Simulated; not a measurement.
# ReBi, a composed functional: a self-consistent calculation at fixed positions

Program: an electronic-structure code (development build), plane waves with its own PAW datasets. The cell is a known structure type with other elements put in, then strained and with its atoms displaced. It was generated, and needn't be a real material.

## Input

Lengths are in Å, energies in eV and positions fractional. Keys for the starting density, mixing and convergence are left out.

```yaml
crystal:
  lattice:
    - [-0.007614, 2.954934, 2.905133]
    - [2.840545, 0.004005, 2.893514]
    - [2.898794, 3.001563, -0.054243]
  atoms:
    - { symbol: Re, position: [0.927589, 0.971195, 0.137558] }
    - { symbol: Bi, position: [0.567593, 0.512494, 0.425944] }
kpoints:
  mp_grid: { grid: [5, 5, 5], shift: [0.5, 0.5, 0.5] }
magnetization:
  spin_polarized: false
scf:
  occupations: { method: fermi_dirac, width: 0.0558 }
  lower_state_search: "off"
hamiltonian:
  pseudopotentials: { kind: paw }
  xc: { exchange: r2scan, correlation: pbesol }
basis:
  ecutwfc: 500
```

## Result

- Free energy: -23314.2263 eV per cell, -11657.1131 eV per atom (its zero depends on the PAW datasets)
- Energy extrapolated to zero smearing: -23314.2087 eV per cell
- Valence electrons: 30
- k-points at the start of the run: 63
- Spin: not polarised

Electrons near each atom are the smooth valence density's integral over a sphere (radii in Å: Re 1.40, Bi 1.40). The spheres may overlap, only waves up to 11 Å⁻¹ are summed, and the values aren't ionic charges.

| Atom | Electrons |
|---|---|
| Re 1 | 13.75 |
| Bi 2 | 13.22 |

Long-wave Fourier components of the smooth valence density, as its integral over the cell times exp(-iG·r), in electrons:

| h k l | d, Å | Re | Im |
|---|---|---|---|
| 0 0 1 | 3.438 | -2.04 | -11.4 |
| 1 0 0 | 3.367 | 0.21 | 7.84 |
| 1 1 1 | 3.354 | 0.18 | -1.79 |
| 0 1 0 | 3.347 | 0.28 | 2.39 |
| 1 0 1 | 2.976 | 15.3 | -2.96 |
| 1 1 0 | 2.926 | 13.1 | 1.15 |
| 0 1 1 | 2.873 | 13.0 | -2.23 |
| 0 1 -1 | 2.101 | 6.65 | 1.95 |
| 1 1 2 | 2.085 | 6.62 | -2.52 |
| 1 0 -1 | 2.073 | 4.15 | 1.25 |
| 2 1 1 | 2.072 | 8.92 | -0.98 |
| 1 -1 0 | 2.049 | 8.90 | -0.25 |
| 1 2 1 | 2.027 | 8.99 | -0.73 |
| 1 0 2 | 1.805 | -2.04 | -5.43 |

This state isn't known to be the ground state.
